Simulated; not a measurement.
# Ge6Sn2, PBE with spin-orbit coupling: a self-consistent calculation at fixed positions

Program: an electronic-structure code (development build), plane waves with its own PAW datasets. The cell is a known structure type with other elements put in, at an estimated volume, with no exact symmetry. It was generated, and needn't be a real material.

## Input

Lengths are in Å, energies in eV and positions fractional. Keys for the starting density, mixing and convergence are left out.

```yaml
crystal:
  lattice:
    - [5.93795804, 0.00497342, -0.00459224]
    - [0.00391314, 4.71094979, 0.02685428]
    - [-0.00396429, 0.02946538, 5.1188197]
  atoms:
    - { symbol: Ge, position: [0.00131, 0.519469, 0.668141] }
    - { symbol: Ge, position: [0.465088, 0.974204, 0.318261] }
    - { symbol: Sn, position: [0.999153, 0.018028, 0.314154] }
    - { symbol: Sn, position: [0.475607, 0.490792, 0.665707] }
    - { symbol: Ge, position: [0.254771, 0.013125, 0.842104] }
    - { symbol: Ge, position: [0.765924, 0.993708, 0.858694] }
    - { symbol: Ge, position: [0.753377, 0.481739, 0.151796] }
    - { symbol: Ge, position: [0.245515, 0.497898, 0.155674] }
kpoints:
  mp_grid: { grid: [3, 4, 4], shift: [0.5, 0.5, 0.5] }
magnetization:
  noncollinear: true
  spin_orbit: true
scf:
  occupations: { method: gaussian, width: 0.0363 }
hamiltonian:
  pseudopotentials: { kind: paw_fr }
  xc: pbe
basis:
  ecutwfc: 420
```

## Result

- Free energy: -37819.2445 eV per cell, -4727.4056 eV per atom (its zero depends on the PAW datasets)
- Energy extrapolated to zero smearing: -37819.2425 eV per cell
- Valence electrons: 112
- k-points at the start of the run: 24
- Spin: spinor wavefunctions, with every site's spin moment under 0.01 μB

Electrons near each atom are the smooth valence density's integral over a sphere (radii in Å: Ge 1.40, Sn 1.40). The spheres may overlap, only waves up to 11 Å⁻¹ are summed, and the values aren't ionic charges.

| Atom | Electrons |
|---|---|
| Ge 1 | 12.84 |
| Ge 2 | 12.90 |
| Sn 3 | 12.40 |
| Sn 4 | 12.36 |
| Ge 5 | 12.94 |
| Ge 6 | 12.87 |
| Ge 7 | 12.88 |
| Ge 8 | 12.95 |

Long-wave Fourier components of the smooth valence density, as its integral over the cell times exp(-iG·r), in electrons:

| h k l | d, Å | Re | Im |
|---|---|---|---|
| 1 0 0 | 5.938 | 1.92 | -4.62 |
| 0 0 1 | 5.119 | 6.81 | -1.49 |
| 0 1 0 | 4.711 | -0.08 | -0.53 |
| 1 0 -1 | 3.880 | 1.11 | 0.91 |
| 1 0 1 | 3.874 | 0.74 | 4.83 |
| 1 1 0 | 3.693 | -1.81 | -1.54 |
| 1 -1 0 | 3.687 | -1.99 | 0.21 |
| 0 1 1 | 3.486 | 1.54 | -2.35 |
| 0 1 -1 | 3.447 | 3.05 | -0.95 |
| 1 1 1 | 3.007 | -4.61 | -0.60 |
| 1 -1 -1 | 3.006 | 0.20 | -2.01 |
| 1 1 -1 | 2.984 | 7.23 | 2.63 |
| 1 -1 1 | 2.978 | 3.29 | 3.24 |
| 2 0 0 | 2.969 | -4.14 | 8.79 |

This state isn't known to be the ground state.
